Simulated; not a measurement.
# Ba2Na2O6B2, r2SCAN: a self-consistent calculation at fixed positions

Program: an electronic-structure code (development build), plane waves with its own PAW datasets. The cell is a slab in vacuum. It was generated, and needn't be a real material.

## Input

Lengths are in Å, energies in eV and positions fractional. Keys for the starting density, mixing and convergence are left out.

```yaml
crystal:
  lattice:
    - [5.967722, 0.0, 0.0]
    - [0.708271, 5.292133, 0.0]
    - [0.0, 0.0, 14.891477]
  atoms:
    - { symbol: Ba, position: [0.248075, 0.756146, 0.043015] }
    - { symbol: Ba, position: [0.810404, 0.736936, 0.260445] }
    - { symbol: Na, position: [0.00461, 0.237605, 0.148347] }
    - { symbol: Na, position: [0.55567, 0.239933, 0.157616] }
    - { symbol: O, position: [0.822586, 0.965645, 0.088987] }
    - { symbol: O, position: [0.253718, 0.551106, 0.223884] }
    - { symbol: O, position: [0.766462, 0.260405, 0.278875] }
    - { symbol: O, position: [0.324795, 0.968167, 0.209805] }
    - { symbol: O, position: [0.295655, 0.239686, 0.029613] }
    - { symbol: O, position: [0.729926, 0.532674, 0.112365] }
    - { symbol: B, position: [0.775159, 0.750025, 0.049976] }
    - { symbol: B, position: [0.299724, 0.747517, 0.259056] }
kpoints:
  mp_grid: { grid: [3, 4, 1], shift: [0.5, 0.5, 0.0] }
magnetization:
  spin_polarized: false
scf:
  occupations: { method: fermi_dirac }
  lower_state_search: "off"
hamiltonian:
  pseudopotentials: { kind: paw }
  xc: r2scan
basis:
  ecutwfc: 500
```

## Result

- Free energy: -18633.7806 eV per cell, -1552.8151 eV per atom (its zero depends on the PAW datasets)
- Energy extrapolated to zero smearing: -18633.6667 eV per cell
- Valence electrons: 80
- k-points at the start of the run: 6
- Spin: not polarised

Electrons near each atom are the smooth valence density's integral over a sphere (radii in Å: Ba 1.40, Na 1.40, O 0.95, B 1.15). The spheres may overlap, only waves up to 11 Å⁻¹ are summed, and the values aren't ionic charges.

| Atom | Electrons |
|---|---|
| Ba 1 | 7.36 |
| Ba 2 | 7.40 |
| Na 3 | 8.59 |
| Na 4 | 8.67 |
| O 5 | 5.85 |
| O 6 | 5.93 |
| O 7 | 5.51 |
| O 8 | 5.75 |
| O 9 | 5.48 |
| O 10 | 5.71 |
| B 11 | 3.81 |
| B 12 | 4.78 |

Long-wave Fourier components of the smooth valence density, as its integral over the cell times exp(-iG·r), in electrons:

| h k l | d, Å | Re | Im |
|---|---|---|---|
| 0 0 1 | 14.892 | 38.1 | -55.9 |
| 0 0 2 | 7.446 | -14.4 | -35.8 |
| 1 0 0 | 5.915 | 0.86 | 2.45 |
| 1 0 1 | 5.497 | 5.89 | -4.25 |
| 1 0 -1 | 5.497 | -5.71 | -2.93 |
| 0 1 0 | 5.292 | 0.95 | -5.19 |
| 0 1 1 | 4.987 | -2.51 | -3.12 |
| 0 1 -1 | 4.987 | 7.05 | -4.01 |
| 0 0 3 | 4.964 | -9.83 | -1.39 |
| 1 0 2 | 4.631 | 1.89 | -6.31 |
| 1 0 -2 | 4.631 | -0.82 | -5.94 |
| 0 1 2 | 4.314 | -5.00 | 0.35 |
| 0 1 -2 | 4.314 | 10.2 | 4.05 |
| 1 1 0 | 4.233 | 3.86 | 0.96 |

This state isn't known to be the ground state.
